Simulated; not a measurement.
# Co4F6S4, r2SCAN: a self-consistent calculation at fixed positions

Program: an electronic-structure code (development build), plane waves with its own PAW datasets. The cell is a known structure type with other elements put in, at an estimated volume. It was generated, and needn't be a real material.

## Input

Lengths are in Å, energies in eV and positions fractional. Keys for the starting density, mixing and convergence are left out.

```yaml
crystal:
  lattice:
    - [0.0, 5.53367653, 0.0]
    - [6.11674408, 0.0, 0.0]
    - [-2.40145087, 2.76683877, -6.5227694]
  atoms:
    - { symbol: Co, position: [0.59527, 0.31286, 0.31855] }
    - { symbol: Co, position: [0.91382, 0.18714, 0.68145] }
    - { symbol: Co, position: [0.40473, 0.68714, 0.68145] }
    - { symbol: Co, position: [0.08618, 0.81286, 0.31855] }
    - { symbol: F, position: [0.44814, 0.97005, 0.20542] }
    - { symbol: F, position: [0.65356, 0.52995, 0.79458] }
    - { symbol: F, position: [0.55186, 0.02995, 0.79458] }
    - { symbol: F, position: [0.34644, 0.47005, 0.20542] }
    - { symbol: F, position: [0.8935, 0.25, 0.0] }
    - { symbol: F, position: [0.1065, 0.75, 0.0] }
    - { symbol: S, position: [0.24393, 0.35909, 0.59814] }
    - { symbol: S, position: [0.84207, 0.14091, 0.40186] }
    - { symbol: S, position: [0.75607, 0.64091, 0.40186] }
    - { symbol: S, position: [0.15793, 0.85909, 0.59814] }
kpoints:
  mp_grid: { grid: [4, 3, 3], shift: [0.5, 0.5, 0.0] }
magnetization:
  spin_polarized: false
scf:
  occupations: { method: fermi_dirac, width: 0.0112 }
  lower_state_search: "off"
hamiltonian:
  pseudopotentials: { kind: paw }
  xc: r2scan
basis:
  ecutwfc: 500
```

## Result

- Free energy: -28999.9548 eV per cell, -2071.4253 eV per atom (its zero depends on the PAW datasets)
- Energy extrapolated to zero smearing: -28999.9481 eV per cell
- Valence electrons: 134
- k-points at the start of the run: 18
- Spin: not polarised

Electrons near each atom are the smooth valence density's integral over a sphere (radii in Å: Co 1.39, F 0.96, S 1.32). The spheres may overlap, only waves up to 11 Å⁻¹ are summed, and the values aren't ionic charges.

| Atom | Electrons |
|---|---|
| Co 1 | 16.74 |
| Co 2 | 16.74 |
| Co 3 | 16.74 |
| Co 4 | 16.74 |
| F 5 | 6.59 |
| F 6 | 6.59 |
| F 7 | 6.59 |
| F 8 | 6.59 |
| F 9 | 6.59 |
| F 10 | 6.59 |
| S 11 | 5.39 |
| S 12 | 5.39 |
| S 13 | 5.39 |
| S 14 | 5.39 |

Long-wave Fourier components of the smooth valence density, as its integral over the cell times exp(-iG·r), in electrons:

| h k l | d, Å | Re | Im |
|---|---|---|---|
| 0 0 1 | 6.523 | -21.1 | 0.00 |
| 1 0 0 | 5.094 | -3.48 | 0.00 |
| 1 0 1 | 5.094 | -3.48 | 0.00 |
| 1 1 0 | 4.094 | 49.4 | 0.00 |
| 1 -1 1 | 4.094 | -49.4 | 0.00 |
| 1 1 1 | 3.578 | 16.6 | 0.00 |
| 1 -1 0 | 3.578 | -16.6 | 0.00 |
| 1 0 2 | 3.419 | 6.04 | 0.00 |
| 1 0 -1 | 3.419 | 6.04 | 0.00 |
| 1 -1 2 | 3.367 | 43.5 | 0.00 |
| 1 1 -1 | 3.367 | -43.5 | 0.00 |
| 0 0 2 | 3.261 | -36.9 | 0.00 |
| 0 2 -1 | 3.043 | -23.2 | 0.00 |
| 0 2 0 | 2.870 | -26.8 | 0.00 |

This state isn't known to be the ground state.
